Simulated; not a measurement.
# Na2N4P2, a composed functional: a self-consistent calculation at fixed positions

Program: an electronic-structure code (development build), plane waves with its own PAW datasets. The cell is a slab in vacuum. It was generated, and needn't be a real material.

## Input

Lengths are in Å, energies in eV and positions fractional. Keys for the starting density, mixing and convergence are left out.

```yaml
crystal:
  lattice:
    - [5.005692, 0.0, 0.0]
    - [2.441596, 4.329062, 0.0]
    - [0.0, 0.0, 13.769909]
  atoms:
    - { symbol: Na, position: [0.299736, 0.31559, 0.179441] }
    - { symbol: Na, position: [0.952216, 0.993292, 0.250311] }
    - { symbol: "N", position: [0.832302, 0.337075, 0.03681] }
    - { symbol: "N", position: [0.7389, 0.529686, 0.214086] }
    - { symbol: "N", position: [0.246075, 0.772911, 0.105246] }
    - { symbol: "N", position: [0.6579, 0.936772, 0.072209] }
    - { symbol: P, position: [0.956596, 0.95723, 0.035735] }
    - { symbol: P, position: [0.620942, 0.63686, 0.106658] }
kpoints:
  mp_grid: { grid: [4, 4, 1], shift: [0.0, 0.0, 0.0] }
magnetization:
  spin_polarized: false
scf:
  occupations: { method: cold, width: 0.0221 }
  lower_state_search: "off"
hamiltonian:
  pseudopotentials: { kind: paw }
  xc: { exchange: r2scan, correlation: pbesol }
basis:
  ecutwfc: 500
```

## Result

- Free energy: -6049.0550 eV per cell, -756.1319 eV per atom (its zero depends on the PAW datasets)
- Energy extrapolated to zero smearing: -6049.0550 eV per cell
- Valence electrons: 48
- k-points at the start of the run: 10
- Spin: not polarised

Electrons near each atom are the smooth valence density's integral over a sphere (radii in Å: Na 1.40, N 1.02, P 1.39). The spheres may overlap, only waves up to 11 Å⁻¹ are summed, and the values aren't ionic charges.

| Atom | Electrons |
|---|---|
| Na 1 | 8.35 |
| Na 2 | 8.26 |
| N 3 | 5.22 |
| N 4 | 5.01 |
| N 5 | 5.36 |
| N 6 | 5.31 |
| P 7 | 6.69 |
| P 8 | 7.73 |

Long-wave Fourier components of the smooth valence density, as its integral over the cell times exp(-iG·r), in electrons:

| h k l | d, Å | Re | Im |
|---|---|---|---|
| 0 0 1 | 13.770 | 26.5 | -31.8 |
| 0 0 2 | 6.885 | -5.02 | -24.6 |
| 0 0 3 | 4.590 | -6.71 | -2.58 |
| 1 0 0 | 4.360 | 5.08 | 5.31 |
| 0 1 0 | 4.329 | 3.14 | -0.78 |
| 1 1 0 | 4.307 | 5.83 | -0.16 |
| 1 0 1 | 4.157 | 1.21 | -0.22 |
| 1 0 -1 | 4.157 | -1.19 | 7.07 |
| 0 1 1 | 4.130 | -0.39 | -0.92 |
| 0 1 -1 | 4.130 | 1.92 | 2.09 |
| 1 1 1 | 4.111 | 2.90 | -4.74 |
| 1 1 -1 | 4.111 | 0.43 | 2.05 |
| 1 0 2 | 3.683 | -4.76 | 6.63 |
| 1 0 -2 | 3.683 | -1.63 | 0.36 |

This state isn't known to be the ground state.
